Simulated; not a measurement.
# Dy2TeC2, revPBE: a self-consistent calculation at fixed positions

Program: an electronic-structure code (development build), plane waves with its own PAW datasets. The cell is a known structure type with other elements put in, then strained and with its atoms displaced. It was generated, and needn't be a real material.

## Input

Lengths are in Å, energies in eV and positions fractional. Keys for the starting density, mixing and convergence are left out.

```yaml
crystal:
  lattice:
    - [3.63995, 6.206032, -0.010271]
    - [-3.50983, 6.130907, 0.024302]
    - [-0.024695, 0.005786, 5.164881]
  atoms:
    - { symbol: Dy, position: [0.331241, 0.334249, 0.272799] }
    - { symbol: Dy, position: [0.670989, 0.657134, 0.729809] }
    - { symbol: Te, position: [0.012056, 0.983587, 0.007998] }
    - { symbol: C, position: [0.002413, 0.001179, 0.389096] }
    - { symbol: C, position: [0.985722, 0.997115, 0.622627] }
kpoints:
  mp_grid: { grid: [3, 3, 4], shift: [0.5, 0.0, 0.5] }
magnetization:
  spin_polarized: false
scf:
  occupations: { method: fermi_dirac }
  lower_state_search: "off"
hamiltonian:
  pseudopotentials: { kind: paw }
  xc: revpbe
basis:
  ecutwfc: 420
```

## Result

- Free energy: -28703.0928 eV per cell, -5740.6186 eV per atom (its zero depends on the PAW datasets)
- Energy extrapolated to zero smearing: -28702.2016 eV per cell
- Valence electrons: 64
- k-points at the start of the run: 18
- Spin: not polarised

Electrons near each atom are the smooth valence density's integral over a sphere (radii in Å: Dy 1.40, Te 1.40, C 1.06). The spheres may overlap, only waves up to 11 Å⁻¹ are summed, and the values aren't ionic charges.

| Atom | Electrons |
|---|---|
| Dy 1 | 17.73 |
| Dy 2 | 17.73 |
| Te 3 | 14.44 |
| C 4 | 4.45 |
| C 5 | 4.43 |

Long-wave Fourier components of the smooth valence density, as its integral over the cell times exp(-iG·r), in electrons:

| h k l | d, Å | Re | Im |
|---|---|---|---|
| 1 0 0 | 6.242 | 4.30 | -0.69 |
| 1 1 0 | 6.167 | 4.10 | 0.34 |
| 0 1 0 | 6.129 | 2.69 | 0.99 |
| 0 0 1 | 5.165 | 3.67 | -0.44 |
| 1 0 -1 | 3.993 | 35.0 | -0.62 |
| 0 1 1 | 3.968 | -15.8 | 0.36 |
| 1 0 1 | 3.965 | -17.0 | -1.13 |
| 1 1 1 | 3.964 | 34.3 | 0.03 |
| 1 1 -1 | 3.955 | -16.3 | -0.11 |
| 0 1 -1 | 3.931 | 33.8 | 2.54 |
| 2 1 0 | 3.597 | 44.6 | 0.26 |
| 1 -1 0 | 3.574 | 44.3 | -2.74 |
| 1 2 0 | 3.532 | 43.9 | 2.98 |
| 2 0 0 | 3.121 | 0.24 | -0.93 |

This state isn't known to be the ground state.
